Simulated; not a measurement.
# Si2Lu2Cu2, r2SCAN: a self-consistent calculation at fixed positions

Program: an electronic-structure code (development build), plane waves with its own PAW datasets. The cell is a known structure type with other elements put in, at an estimated volume. It was generated, and needn't be a real material.

## Input

Lengths are in Å, energies in eV and positions fractional. Keys for the starting density, mixing and convergence are left out.

```yaml
crystal:
  lattice:
    - [4.099946, 0.0, 0.0]
    - [-2.049973, 3.550659, 0.0]
    - [0.0, 0.0, 7.112921]
  atoms:
    - { symbol: Si, position: [0.3333, 0.6667, 0.75] }
    - { symbol: Si, position: [0.6666, 0.3333, 0.25] }
    - { symbol: Lu, position: [0.0, 0.0, 0.0] }
    - { symbol: Lu, position: [0.0, 0.0, 0.5] }
    - { symbol: Cu, position: [0.3333, 0.6667, 0.25] }
    - { symbol: Cu, position: [0.6666, 0.3333, 0.75] }
kpoints:
  mp_grid: { grid: [5, 5, 3], shift: [0.0, 0.0, 0.0] }
magnetization:
  spin_polarized: false
scf:
  occupations: { method: fermi_dirac }
  lower_state_search: "off"
hamiltonian:
  pseudopotentials: { kind: paw }
  xc: r2scan
basis:
  ecutwfc: 500
```

## Result

- Free energy: -44032.1790 eV per cell, -7338.6965 eV per atom (its zero depends on the PAW datasets)
- Energy extrapolated to zero smearing: -44032.1517 eV per cell
- Valence electrons: 96
- k-points at the start of the run: 18
- Spin: not polarised

Electrons near each atom are the smooth valence density's integral over a sphere (radii in Å: Si 1.40, Lu 1.40, Cu 1.40). The spheres may overlap, only waves up to 11 Å⁻¹ are summed, and the values aren't ionic charges.

| Atom | Electrons |
|---|---|
| Si 1 | 3.57 |
| Si 2 | 3.57 |
| Lu 3 | 22.87 |
| Lu 4 | 22.87 |
| Cu 5 | 18.89 |
| Cu 6 | 18.89 |

Long-wave Fourier components of the smooth valence density, as its integral over the cell times exp(-iG·r), in electrons:

| h k l | d, Å | Re | Im |
|---|---|---|---|
| 0 0 2 | 3.557 | 2.98 | 0.00 |
| 0 1 0 | 3.551 | 20.2 | 0.00 |
| 1 0 0 | 3.551 | 20.2 | -0.01 |
| 1 -1 0 | 3.551 | 20.2 | -0.01 |
| 0 1 1 | 3.177 | 23.7 | 0.00 |
| 0 1 -1 | 3.177 | -23.7 | 0.00 |
| 1 0 1 | 3.177 | -23.6 | -0.01 |
| 1 0 -1 | 3.177 | 23.6 | 0.01 |
| 1 -1 1 | 3.177 | 23.6 | 0.01 |
| 1 -1 -1 | 3.177 | -23.6 | -0.01 |
| 0 1 2 | 2.513 | 44.4 | 0.00 |
| 0 1 -2 | 2.513 | 44.4 | 0.00 |
| 1 0 2 | 2.513 | 44.4 | 0.00 |
| 1 0 -2 | 2.513 | 44.4 | 0.00 |

This state isn't known to be the ground state.
